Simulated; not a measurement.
# TiAl3, revPBE: a self-consistent calculation at fixed positions

Program: an electronic-structure code (development build), plane waves with its own PAW datasets. The cell is a known structure type with other elements put in, at an estimated volume. It was generated, and needn't be a real material.

## Input

Lengths are in Å, energies in eV and positions fractional. Keys for the starting density, mixing and convergence are left out.

```yaml
crystal:
  lattice:
    - [3.843875, 0.0, 0.0]
    - [0.0, 3.843875, 0.0]
    - [0.0, 0.0, 3.843875]
  atoms:
    - { symbol: Ti, position: [0.0, 0.0, 0.0] }
    - { symbol: Al, position: [0.0, 0.5, 0.5] }
    - { symbol: Al, position: [0.5, 0.0, 0.5] }
    - { symbol: Al, position: [0.5, 0.5, 0.0] }
kpoints:
  mp_grid: { grid: [5, 5, 5], shift: [0.0, 0.0, 0.0] }
magnetization:
  spin_polarized: false
scf:
  occupations: { method: fermi_dirac, width: 0.0126 }
  lower_state_search: "off"
hamiltonian:
  pseudopotentials: { kind: paw }
  xc: revpbe
basis:
  ecutwfc: 420
```

## Result

- Free energy: -4122.7792 eV per cell, -1030.6948 eV per atom (its zero depends on the PAW datasets)
- Energy extrapolated to zero smearing: -4122.7775 eV per cell
- Valence electrons: 21
- k-points at the start of the run: 10
- Spin: not polarised

Electrons near each atom are the smooth valence density's integral over a sphere (radii in Å: Ti 1.40, Al 1.40). The spheres may overlap, only waves up to 11 Å⁻¹ are summed, and the values aren't ionic charges.

| Atom | Electrons |
|---|---|
| Ti 1 | 11.21 |
| Al 2 | 2.50 |
| Al 3 | 2.50 |
| Al 4 | 2.50 |

Long-wave Fourier components of the smooth valence density, as its integral over the cell times exp(-iG·r), in electrons:

| h k l | d, Å | Re | Im |
|---|---|---|---|
| 0 0 1 | 3.844 | 7.59 | 0.00 |
| 0 1 0 | 3.844 | 7.59 | 0.00 |
| 1 0 0 | 3.844 | 7.59 | 0.00 |
| 0 1 1 | 2.718 | 6.39 | 0.00 |
| 0 1 -1 | 2.718 | 6.39 | 0.00 |
| 1 0 1 | 2.718 | 6.39 | 0.00 |
| 1 0 -1 | 2.718 | 6.39 | 0.00 |
| 1 1 0 | 2.718 | 6.39 | 0.00 |
| 1 -1 0 | 2.718 | 6.39 | 0.00 |
| 1 1 1 | 2.219 | 5.34 | 0.00 |
| 1 1 -1 | 2.219 | 5.34 | 0.00 |
| 1 -1 1 | 2.219 | 5.34 | 0.00 |
| 1 -1 -1 | 2.219 | 5.34 | 0.00 |
| 0 0 2 | 1.922 | 4.03 | 0.00 |

This state isn't known to be the ground state.
